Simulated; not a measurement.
# O8Hg2S2, r2SCAN: a self-consistent calculation at fixed positions

Program: an electronic-structure code (development build), plane waves with its own PAW datasets. The cell is a slab in vacuum. It was generated, and needn't be a real material.

## Input

Lengths are in Å, energies in eV and positions fractional. Keys for the starting density, mixing and convergence are left out.

```yaml
crystal:
  lattice:
    - [6.700191, 0.0, 0.0]
    - [0.013504, 6.513352, 0.0]
    - [0.0, 0.0, 20.07148966]
  atoms:
    - { symbol: O, position: [0.111863, 0.998858, 0.43182498] }
    - { symbol: O, position: [0.652144, 0.500631, 0.44940054] }
    - { symbol: O, position: [0.747787, 0.005375, 0.43785848] }
    - { symbol: O, position: [0.628331, 0.497105, 0.56817502] }
    - { symbol: O, position: [0.953454, 0.186429, 0.52011286] }
    - { symbol: O, position: [0.955184, 0.807091, 0.51934142] }
    - { symbol: O, position: [0.395096, 0.690209, 0.49742122] }
    - { symbol: O, position: [0.394312, 0.308521, 0.49907978] }
    - { symbol: Hg, position: [0.435062, 0.002036, 0.47925531] }
    - { symbol: Hg, position: [0.008567, 0.5062, 0.50509094] }
    - { symbol: S, position: [0.932556, 0.995373, 0.47832352] }
    - { symbol: S, position: [0.510158, 0.497277, 0.50416952] }
kpoints:
  mp_grid: { grid: [3, 3, 1], shift: [0.0, 0.5, 0.0] }
magnetization:
  spin_polarized: false
scf:
  occupations: { method: fermi_dirac }
hamiltonian:
  pseudopotentials: { kind: paw }
  xc: r2scan
basis:
  ecutwfc: 500
efield:
  axis: 3
  dipole_correction: true
  amplitude: -0.113
```

## Result

- Free energy: -34005.8614 eV per cell, -2833.8218 eV per atom (its zero depends on the PAW datasets)
- Energy extrapolated to zero smearing: -34005.8610 eV per cell
- Valence electrons: 100
- k-points at the start of the run: 5
- Spin: not polarised

Electrons near each atom are the smooth valence density's integral over a sphere (radii in Å: O 0.95, Hg 1.40, S 1.32). The spheres may overlap, only waves up to 11 Å⁻¹ are summed, and the values aren't ionic charges.

| Atom | Electrons |
|---|---|
| O 1 | 5.88 |
| O 2 | 5.98 |
| O 3 | 5.92 |
| O 4 | 5.88 |
| O 5 | 5.92 |
| O 6 | 5.98 |
| O 7 | 5.99 |
| O 8 | 6.03 |
| Hg 9 | 18.53 |
| Hg 10 | 18.41 |
| S 11 | 9.71 |
| S 12 | 10.23 |

Long-wave Fourier components of the smooth valence density, as its integral over the cell times exp(-iG·r), in electrons:

| h k l | d, Å | Re | Im |
|---|---|---|---|
| 0 0 1 | 20.072 | -96.7 | -5.35 |
| 0 0 2 | 10.036 | 87.4 | 9.82 |
| 1 0 0 | 6.700 | -0.16 | 1.53 |
| 0 0 3 | 6.691 | -73.8 | -12.7 |
| 0 1 0 | 6.513 | -0.05 | 0.33 |
| 1 0 1 | 6.355 | -0.74 | 0.16 |
| 1 0 -1 | 6.355 | 0.76 | -1.74 |
| 0 1 1 | 6.195 | 0.43 | -8.49 |
| 0 1 -1 | 6.195 | 0.35 | 7.79 |
| 1 0 2 | 5.572 | 1.76 | -3.61 |
| 1 0 -2 | 5.572 | -0.89 | 1.11 |
| 0 1 2 | 5.463 | -1.41 | 15.2 |
| 0 1 -2 | 5.463 | -1.25 | -14.4 |
| 0 0 4 | 5.018 | 58.4 | 13.7 |

This state isn't known to be the ground state.
